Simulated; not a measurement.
# PrO3Ba, PBE +U with spin-orbit coupling: a self-consistent calculation at fixed positions

Program: an electronic-structure code (development build), plane waves with its own PAW datasets. The cell is a known structure type with other elements put in, at an estimated volume. It was generated, and needn't be a real material.

## Input

Lengths are in Å, energies in eV and positions fractional. Keys for the starting density, mixing and convergence are left out.

```yaml
crystal:
  lattice:
    - [4.45373521, 0.0, 0.0]
    - [0.0, 4.45373521, 0.0]
    - [0.0, 0.0, 4.45373521]
  atoms:
    - { symbol: Pr, position: [0.0, 0.0, 0.0] }
    - { symbol: O, position: [0.5, 0.0, 0.0] }
    - { symbol: O, position: [0.0, 0.5, 0.0] }
    - { symbol: O, position: [0.0, 0.0, 0.5] }
    - { symbol: Ba, position: [0.5, 0.5, 0.5] }
kpoints:
  mp_grid: { grid: [4, 4, 4], shift: [0.0, 0.0, 0.0] }
magnetization:
  noncollinear: true
  spin_orbit: true
scf:
  occupations: { method: fermi_dirac, width: 0.0749 }
hamiltonian:
  pseudopotentials: { kind: paw_fr }
  xc: pbe
  hubbard:
    projectors: all-electron-ortho-atomic
    sites: [{ species: Pr, l: f, u_eff: 6.77 }]
basis:
  ecutwfc: 420
```

## Result

- Free energy: -14601.3529 eV per cell, -2920.2706 eV per atom (its zero depends on the PAW datasets)
- Energy extrapolated to zero smearing: -14601.3390 eV per cell
- Valence electrons: 41
- k-points at the start of the run: 36 (the crystal's symmetry wasn't imposed)
- Spin: spinor wavefunctions, with every site's spin moment under 0.01 μB

Electrons near each atom are the smooth valence density's integral over a sphere (radii in Å: Pr 1.40, O 0.95, Ba 1.40). The spheres may overlap, only waves up to 11 Å⁻¹ are summed, and the values aren't ionic charges.

| Atom | Electrons |
|---|---|
| Pr 1 | 10.70 |
| O 2 | 5.64 |
| O 3 | 5.64 |
| O 4 | 5.64 |
| Ba 5 | 7.29 |

Eigenvalues of the Hubbard occupation matrices (spin and orbital together):

- Pr 1 4f: 0.00 0.00 0.02 0.02 0.02 0.02 0.03 0.03 0.05 0.05 0.05 0.05 0.83 0.83

Long-wave Fourier components of the smooth valence density, as the integral over the cell of the density times exp(-iG·r), in electrons:

| h k l | d, Å | Re | Im |
|---|---|---|---|
| 0 0 1 | 4.454 | 8.08 | 0.00 |
| 0 1 0 | 4.454 | 8.08 | 0.00 |
| 1 0 0 | 4.454 | 8.08 | 0.00 |
| 0 1 1 | 3.149 | 4.96 | 0.00 |
| 0 1 -1 | 3.149 | 4.95 | 0.00 |
| 1 0 1 | 3.149 | 4.96 | 0.00 |
| 1 0 -1 | 3.149 | 4.95 | 0.00 |
| 1 1 0 | 3.149 | 4.96 | 0.00 |
| 1 -1 0 | 3.149 | 4.95 | 0.00 |
| 1 1 1 | 2.571 | -10.2 | 0.00 |
| 1 1 -1 | 2.571 | -10.2 | 0.00 |
| 1 -1 1 | 2.571 | -10.2 | 0.00 |
| 1 -1 -1 | 2.571 | -10.2 | 0.00 |
| 0 0 2 | 2.227 | 15.2 | 0.00 |

A later search on this cell and these settings reached a state 199 meV per atom lower, so the state above isn't the ground state. An open f shell has many self-consistent states, and a run often ends in a higher one.
